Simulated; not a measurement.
# Cs2Br2Te2Cl2, PBE: a self-consistent calculation at fixed positions

Program: an electronic-structure code (development build), plane waves with its own PAW datasets. The cell is a known structure type with other elements put in, then strained and with its atoms displaced. It was generated, and needn't be a real material.

## Input

Lengths are in Å, energies in eV and positions fractional. Keys for the starting density, mixing and convergence are left out.

```yaml
crystal:
  lattice:
    - [4.961672, 0.052507, -0.034481]
    - [2.395729, -8.012028, -0.235348]
    - [0.054517, -0.21275, -7.90436]
  atoms:
    - { symbol: Cs, position: [0.377586, 0.234792, 0.251198] }
    - { symbol: Cs, position: [0.585662, 0.775649, 0.761191] }
    - { symbol: Br, position: [0.295063, 0.41248, 0.741174] }
    - { symbol: Br, position: [0.734446, 0.584899, 0.21753] }
    - { symbol: Te, position: [0.871113, 0.236773, 0.754746] }
    - { symbol: Te, position: [0.136612, 0.766323, 0.262885] }
    - { symbol: Cl, position: [0.051565, 0.975077, 0.504306] }
    - { symbol: Cl, position: [0.989919, 0.013497, 0.002209] }
kpoints:
  mp_grid: { grid: [4, 3, 3], shift: [0.5, 0.5, 0.5] }
magnetization:
  spin_polarized: false
scf:
  occupations: { method: fermi_dirac }
  lower_state_search: "off"
hamiltonian:
  pseudopotentials: { kind: paw }
  xc: pbe
basis:
  ecutwfc: 420
```

## Result

- Free energy: -33032.0701 eV per cell, -4129.0088 eV per atom (its zero depends on the PAW datasets)
- Energy extrapolated to zero smearing: -33031.9982 eV per cell
- Valence electrons: 78
- k-points at the start of the run: 18
- Spin: not polarised

Electrons near each atom are the smooth valence density's integral over a sphere (radii in Å: Cs 1.40, Br 1.40, Te 1.40, Cl 1.28). The spheres may overlap, only waves up to 11 Å⁻¹ are summed, and the values aren't ionic charges.

| Atom | Electrons |
|---|---|
| Cs 1 | 6.68 |
| Cs 2 | 6.68 |
| Br 3 | 6.04 |
| Br 4 | 6.04 |
| Te 5 | 13.98 |
| Te 6 | 13.97 |
| Cl 7 | 6.18 |
| Cl 8 | 6.18 |

Long-wave Fourier components of the smooth valence density, as its integral over the cell times exp(-iG·r), in electrons:

| h k l | d, Å | Re | Im |
|---|---|---|---|
| 0 1 0 | 8.028 | 6.54 | 0.29 |
| 0 0 1 | 7.895 | 0.62 | 0.21 |
| 0 1 1 | 5.788 | 19.2 | -1.48 |
| 0 1 -1 | 5.482 | -20.4 | -1.86 |
| 1 0 0 | 4.769 | 16.7 | -2.57 |
| 1 1 0 | 4.711 | 19.5 | -2.08 |
| 1 1 1 | 4.099 | 11.6 | -0.57 |
| 1 0 -1 | 4.085 | 14.0 | 5.15 |
| 1 0 1 | 4.078 | -14.9 | 3.23 |
| 0 2 0 | 4.014 | -18.3 | 1.79 |
| 1 1 -1 | 3.993 | -13.3 | -2.27 |
| 0 0 2 | 3.947 | -30.3 | 0.68 |
| 1 -1 0 | 3.678 | 2.91 | -1.06 |
| 0 2 1 | 3.659 | -4.25 | -2.99 |

This state isn't known to be the ground state.
